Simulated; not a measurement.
# Pt6Ge3Ce3, a composed functional: a self-consistent calculation at fixed positions

Program: an electronic-structure code (development build), plane waves with its own PAW datasets. The cell is a known structure type with other elements put in, at an estimated volume. It was generated, and needn't be a real material.

## Input

Lengths are in Å, energies in eV and positions fractional. Keys for the starting density, mixing and convergence are left out.

```yaml
crystal:
  lattice:
    - [5.702243, 0.0, 0.0]
    - [-2.851121, 4.938291, 0.0]
    - [0.0, 0.0, 8.19117]
  atoms:
    - { symbol: Pt, position: [0.15128, 0.30256, 0.0] }
    - { symbol: Pt, position: [0.84872, 0.15128, 0.33333] }
    - { symbol: Pt, position: [0.69744, 0.84872, 0.66667] }
    - { symbol: Pt, position: [0.84872, 0.69744, 0.0] }
    - { symbol: Pt, position: [0.15128, 0.84872, 0.33333] }
    - { symbol: Pt, position: [0.30256, 0.15128, 0.66667] }
    - { symbol: Ge, position: [0.5, 0.0, 0.5] }
    - { symbol: Ge, position: [0.5, 0.5, 0.83333] }
    - { symbol: Ge, position: [0.0, 0.5, 0.16667] }
    - { symbol: Ce, position: [0.5, 0.0, 0.0] }
    - { symbol: Ce, position: [0.5, 0.5, 0.33333] }
    - { symbol: Ce, position: [0.0, 0.5, 0.66667] }
kpoints:
  mp_grid: { grid: [4, 4, 3], shift: [0.0, 0.0, 0.5] }
magnetization:
  spin_polarized: false
scf:
  occupations: { method: fermi_dirac, width: 0.1479 }
  lower_state_search: "off"
hamiltonian:
  pseudopotentials: { kind: paw }
  xc:
    exchange: { pbe: { weight: 1.0, kappa: 0.593, mu: 0.1969 } }
    correlation: { pbe: { weight: 1.0, beta: 0.0835 } }
basis:
  ecutwfc: 420
```

## Result

- Free energy: -107276.2771 eV per cell, -8939.6898 eV per atom (its zero depends on the PAW datasets)
- Energy extrapolated to zero smearing: -107275.5305 eV per cell
- Valence electrons: 186
- k-points at the start of the run: 8
- Spin: not polarised

Electrons near each atom are the smooth valence density's integral over a sphere (radii in Å: Pt 1.40, Ge 1.40, Ce 1.40). The spheres may overlap, only waves up to 11 Å⁻¹ are summed, and the values aren't ionic charges.

| Atom | Electrons |
|---|---|
| Pt 1 | 17.30 |
| Pt 2 | 17.30 |
| Pt 3 | 17.30 |
| Pt 4 | 17.30 |
| Pt 5 | 17.30 |
| Pt 6 | 17.30 |
| Ge 7 | 14.56 |
| Ge 8 | 14.56 |
| Ge 9 | 14.56 |
| Ce 10 | 9.34 |
| Ce 11 | 9.33 |
| Ce 12 | 9.33 |

Long-wave Fourier components of the smooth valence density, as its integral over the cell times exp(-iG·r), in electrons:

| h k l | d, Å | Re | Im |
|---|---|---|---|
| 0 1 0 | 4.938 | 4.73 | 0.00 |
| 1 0 0 | 4.938 | 4.73 | 0.00 |
| 1 -1 0 | 4.938 | 4.73 | 0.00 |
| 0 1 1 | 4.229 | -33.5 | 0.00 |
| 0 1 -1 | 4.229 | -33.5 | 0.00 |
| 1 0 1 | 4.229 | 16.8 | -29.0 |
| 1 0 -1 | 4.229 | 16.8 | 29.0 |
| 1 -1 1 | 4.229 | 16.8 | 29.0 |
| 1 -1 -1 | 4.229 | 16.8 | -29.0 |
| 1 0 2 | 3.152 | -4.56 | -7.89 |
| 1 0 -2 | 3.152 | -4.56 | 7.89 |
| 0 1 2 | 3.152 | 9.11 | 0.00 |
| 0 1 -2 | 3.152 | 9.11 | 0.00 |
| 1 -1 2 | 3.152 | -4.56 | 7.89 |

This state isn't known to be the ground state.
